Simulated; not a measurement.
# S2, PBE: a self-consistent calculation at fixed positions

Program: an electronic-structure code (development build), plane waves with its own PAW datasets. The cell is a known structure type with other elements put in, at an estimated volume. It was generated, and needn't be a real material.

## Input

Lengths are in Å, energies in eV and positions fractional. Keys for the starting density, mixing and convergence are left out.

```yaml
crystal:
  lattice:
    - [3.760434, 2.38655, 0.0]
    - [3.760434, -2.38655, 0.0]
    - [1.025207, -2.38655, -5.217128]
  atoms:
    - { symbol: S, position: [0.936, 0.089, 0.847] }
    - { symbol: S, position: [0.064, 0.911, 0.153] }
kpoints:
  mp_grid: { grid: [5, 5, 4], shift: [0.0, 0.5, 0.5] }
magnetization:
  spin_polarized: false
scf:
  occupations: { method: fermi_dirac }
  lower_state_search: "off"
hamiltonian:
  pseudopotentials: { kind: paw }
  xc: pbe
basis:
  ecutwfc: 420
```

## Result

- Free energy: -1800.4815 eV per cell, -900.2408 eV per atom (its zero depends on the PAW datasets)
- Energy extrapolated to zero smearing: -1800.4081 eV per cell
- Valence electrons: 12
- k-points at the start of the run: 50
- Spin: not polarised

Electrons near each atom are the smooth valence density's integral over a sphere (radii in Å: S 1.32). The spheres may overlap, only waves up to 11 Å⁻¹ are summed, and the values aren't ionic charges.

| Atom | Electrons |
|---|---|
| S 1 | 6.01 |
| S 2 | 6.01 |

Long-wave Fourier components of the smooth valence density, as its integral over the cell times exp(-iG·r), in electrons:

| h k l | d, Å | Re | Im |
|---|---|---|---|
| 0 0 1 | 5.217 | 5.10 | 0.00 |
| 0 1 1 | 3.880 | 6.60 | 0.00 |
| 1 0 0 | 3.880 | 6.61 | 0.00 |
| 1 1 0 | 3.690 | 6.70 | 0.00 |
| 0 1 0 | 3.617 | 5.67 | 0.00 |
| 1 0 -1 | 3.617 | 5.67 | 0.00 |
| 1 1 1 | 3.330 | 4.24 | 0.00 |
| 0 1 2 | 2.775 | 1.04 | 0.00 |
| 1 0 1 | 2.775 | 1.04 | 0.00 |
| 1 1 -1 | 2.771 | 2.07 | 0.00 |
| 0 0 2 | 2.609 | -1.33 | 0.00 |
| 1 0 -2 | 2.500 | 0.32 | 0.00 |
| 0 1 -1 | 2.500 | 0.33 | 0.00 |
| 1 -1 -1 | 2.387 | 3.15 | 0.00 |

This state isn't known to be the ground state.
